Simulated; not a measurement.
# Cu2CaS2Cd, PBE: a self-consistent calculation at fixed positions

Program: an electronic-structure code (development build), plane waves with its own PAW datasets. The cell is a crystal's, with a point defect. It was generated, and needn't be a real material.

## Input

Lengths are in Å, energies in eV and positions fractional. Keys for the starting density, mixing and convergence are left out.

```yaml
crystal:
  lattice:
    - [2.129649, 3.827509, -0.082781]
    - [-2.069116, 3.79256, -0.104947]
    - [0.036697, -0.17944, 7.1991]
  atoms:
    - { symbol: Cu, position: [0.374295, 0.343406, 0.380444] }
    - { symbol: Cu, position: [0.710227, 0.628632, 0.634445] }
    - { symbol: Ca, position: [0.022323, 0.040438, 0.005819] }
    - { symbol: S, position: [0.288546, 0.339357, 0.753347] }
    - { symbol: S, position: [0.636344, 0.663385, 0.257924] }
    - { symbol: Cd, position: [0.014405, 0.872405, 0.558944] }
kpoints:
  mp_grid: { grid: [5, 5, 3], shift: [0.5, 0.5, 0.5] }
magnetization:
  spin_polarized: false
scf:
  occupations: { method: fermi_dirac }
  lower_state_search: "off"
hamiltonian:
  pseudopotentials: { kind: paw }
  xc: pbe
basis:
  ecutwfc: 420
```

## Result

- Free energy: -25126.3490 eV per cell, -4187.7248 eV per atom (its zero depends on the PAW datasets)
- Energy extrapolated to zero smearing: -25126.3108 eV per cell
- Valence electrons: 80
- k-points at the start of the run: 38
- Spin: not polarised

Electrons near each atom are the smooth valence density's integral over a sphere (radii in Å: Cu 1.40, Ca 1.40, S 1.32, Cd 1.40). The spheres may overlap, only waves up to 11 Å⁻¹ are summed, and the values aren't ionic charges.

| Atom | Electrons |
|---|---|
| Cu 1 | 18.50 |
| Cu 2 | 18.78 |
| Ca 3 | 8.37 |
| S 4 | 5.39 |
| S 5 | 5.26 |
| Cd 6 | 19.17 |

Long-wave Fourier components of the smooth valence density, as its integral over the cell times exp(-iG·r), in electrons:

| h k l | d, Å | Re | Im |
|---|---|---|---|
| 0 0 1 | 7.192 | -33.8 | 7.52 |
| 1 1 0 | 3.806 | 2.50 | 8.68 |
| 1 0 0 | 3.702 | 3.39 | 1.06 |
| 0 1 0 | 3.651 | -6.54 | 7.52 |
| 0 0 2 | 3.596 | 9.83 | -10.0 |
| 1 1 -1 | 3.435 | -8.09 | -12.0 |
| 1 0 -1 | 3.311 | 15.7 | -12.5 |
| 0 1 -1 | 3.300 | 25.0 | -10.5 |
| 1 1 1 | 3.297 | 14.1 | -14.6 |
| 1 0 1 | 3.273 | -9.62 | 8.90 |
| 0 1 1 | 3.212 | -5.79 | -7.90 |
| 1 1 -2 | 2.681 | 34.0 | 9.11 |
| 0 1 -2 | 2.606 | -13.1 | 7.59 |
| 1 0 -2 | 2.598 | -6.66 | 11.5 |

This state isn't known to be the ground state.
